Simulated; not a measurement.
# Tl2As2Na2, revPBE: a self-consistent calculation at fixed positions

Program: an electronic-structure code (development build), plane waves with its own PAW datasets. The cell is a known structure type with other elements put in, at an estimated volume, with no exact symmetry. It was generated, and needn't be a real material.

## Input

Lengths are in Å, energies in eV and positions fractional. Keys for the starting density, mixing and convergence are left out.

```yaml
crystal:
  lattice:
    - [1.89771113, 3.5502729, 0.14630738]
    - [-1.96945934, 3.59169709, -0.00453066]
    - [0.44203147, 0.2398773, 11.91845853]
  atoms:
    - { symbol: Tl, position: [0.005586, 0.012611, 0.343086] }
    - { symbol: Tl, position: [0.927866, 0.024481, 0.865443] }
    - { symbol: As, position: [0.378642, 0.283938, 0.4819] }
    - { symbol: As, position: [0.698272, 0.660718, 0.955391] }
    - { symbol: Na, position: [0.712263, 0.638725, 0.654279] }
    - { symbol: Na, position: [0.366916, 0.311121, 0.141056] }
kpoints:
  mp_grid: { grid: [5, 5, 2], shift: [0.5, 0.5, 0.0] }
magnetization:
  spin_polarized: false
scf:
  occupations: { method: fermi_dirac, width: 0.0134 }
  lower_state_search: "off"
hamiltonian:
  pseudopotentials: { kind: paw }
  xc: revpbe
basis:
  ecutwfc: 420
```

## Result

- Free energy: -35606.1082 eV per cell, -5934.3514 eV per atom (its zero depends on the PAW datasets)
- Energy extrapolated to zero smearing: -35606.1073 eV per cell
- Valence electrons: 74
- k-points at the start of the run: 26
- Spin: not polarised

Electrons near each atom are the smooth valence density's integral over a sphere (radii in Å: Tl 1.40, As 1.40, Na 1.40). The spheres may overlap, only waves up to 11 Å⁻¹ are summed, and the values aren't ionic charges.

| Atom | Electrons |
|---|---|
| Tl 1 | 11.33 |
| Tl 2 | 11.56 |
| As 3 | 13.91 |
| As 4 | 14.26 |
| Na 5 | 8.23 |
| Na 6 | 8.21 |

Long-wave Fourier components of the smooth valence density, as its integral over the cell times exp(-iG·r), in electrons:

| h k l | d, Å | Re | Im |
|---|---|---|---|
| 0 0 1 | 11.885 | 1.44 | 1.74 |
| 0 0 2 | 5.942 | 14.3 | 15.4 |
| 0 0 3 | 3.962 | -1.19 | 6.63 |
| 1 1 0 | 3.568 | -4.26 | 2.94 |
| 1 1 1 | 3.457 | 10.5 | -11.5 |
| 0 1 0 | 3.427 | 0.45 | -4.32 |
| 1 1 -1 | 3.379 | -10.2 | -4.92 |
| 1 0 0 | 3.362 | -2.78 | 7.44 |
| 0 1 -1 | 3.336 | 11.1 | 15.5 |
| 1 0 1 | 3.310 | -13.1 | 13.3 |
| 0 1 1 | 3.251 | -14.0 | 7.81 |
| 1 0 -1 | 3.164 | 18.1 | 11.0 |
| 1 1 2 | 3.116 | -10.6 | 17.9 |
| 1 0 2 | 3.040 | -17.1 | 14.9 |

This state isn't known to be the ground state.
